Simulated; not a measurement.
# SiPd2Er, PBE: a self-consistent calculation at fixed positions

Program: an electronic-structure code (development build), plane waves with its own PAW datasets. The cell is a known structure type with other elements put in, at an estimated volume. It was generated, and needn't be a real material.

## Input

Lengths are in Å, energies in eV and positions fractional. Keys for the starting density, mixing and convergence are left out.

```yaml
crystal:
  lattice:
    - [0.0, 3.152967, 3.152967]
    - [3.152967, 0.0, 3.152967]
    - [3.152967, 3.152967, 0.0]
  atoms:
    - { symbol: Si, position: [0.0, 0.0, 0.0] }
    - { symbol: Pd, position: [0.25, 0.25, 0.25] }
    - { symbol: Pd, position: [0.75, 0.75, 0.75] }
    - { symbol: Er, position: [0.5, 0.5, 0.5] }
kpoints:
  mp_grid: { grid: [5, 5, 5], shift: [0.0, 0.0, 0.0] }
magnetization:
  spin_polarized: false
scf:
  occupations: { method: fermi_dirac, width: 0.0529 }
  lower_state_search: "off"
hamiltonian:
  pseudopotentials: { kind: paw }
  xc: pbe
basis:
  ecutwfc: 420
```

## Result

- Free energy: -26669.4278 eV per cell, -6667.3569 eV per atom (its zero depends on the PAW datasets)
- Energy extrapolated to zero smearing: -26669.3016 eV per cell
- Valence electrons: 62
- k-points at the start of the run: 10
- Spin: not polarised

Electrons near each atom are the smooth valence density's integral over a sphere (radii in Å: Si 1.40, Pd 1.40, Er 1.40). The spheres may overlap, only waves up to 11 Å⁻¹ are summed, and the values aren't ionic charges.

| Atom | Electrons |
|---|---|
| Si 1 | 3.34 |
| Pd 2 | 17.48 |
| Pd 3 | 17.48 |
| Er 4 | 20.39 |

Long-wave Fourier components of the smooth valence density, as the integral over the cell of the density times exp(-iG·r), in electrons:

| h k l | d, Å | Re | Im |
|---|---|---|---|
| 0 0 1 | 3.641 | -14.6 | 0.00 |
| 0 1 0 | 3.641 | -14.6 | 0.00 |
| 1 0 0 | 3.641 | -14.6 | 0.00 |
| 1 1 1 | 3.641 | -14.6 | 0.00 |
| 0 1 1 | 3.153 | -7.98 | 0.00 |
| 1 0 1 | 3.153 | -7.98 | 0.00 |
| 1 1 0 | 3.153 | -7.98 | 0.00 |
| 0 1 -1 | 2.229 | 28.9 | 0.00 |
| 1 0 -1 | 2.229 | 28.9 | 0.00 |
| 1 1 2 | 2.229 | 28.9 | 0.00 |
| 1 2 1 | 2.229 | 28.9 | 0.00 |
| 1 -1 0 | 2.229 | 28.9 | 0.00 |
| 2 1 1 | 2.229 | 28.9 | 0.00 |
| 0 1 2 | 1.901 | -9.68 | 0.00 |

This state isn't known to be the ground state. Spin polarisation was switched off, and a magnetic state may lie much lower.
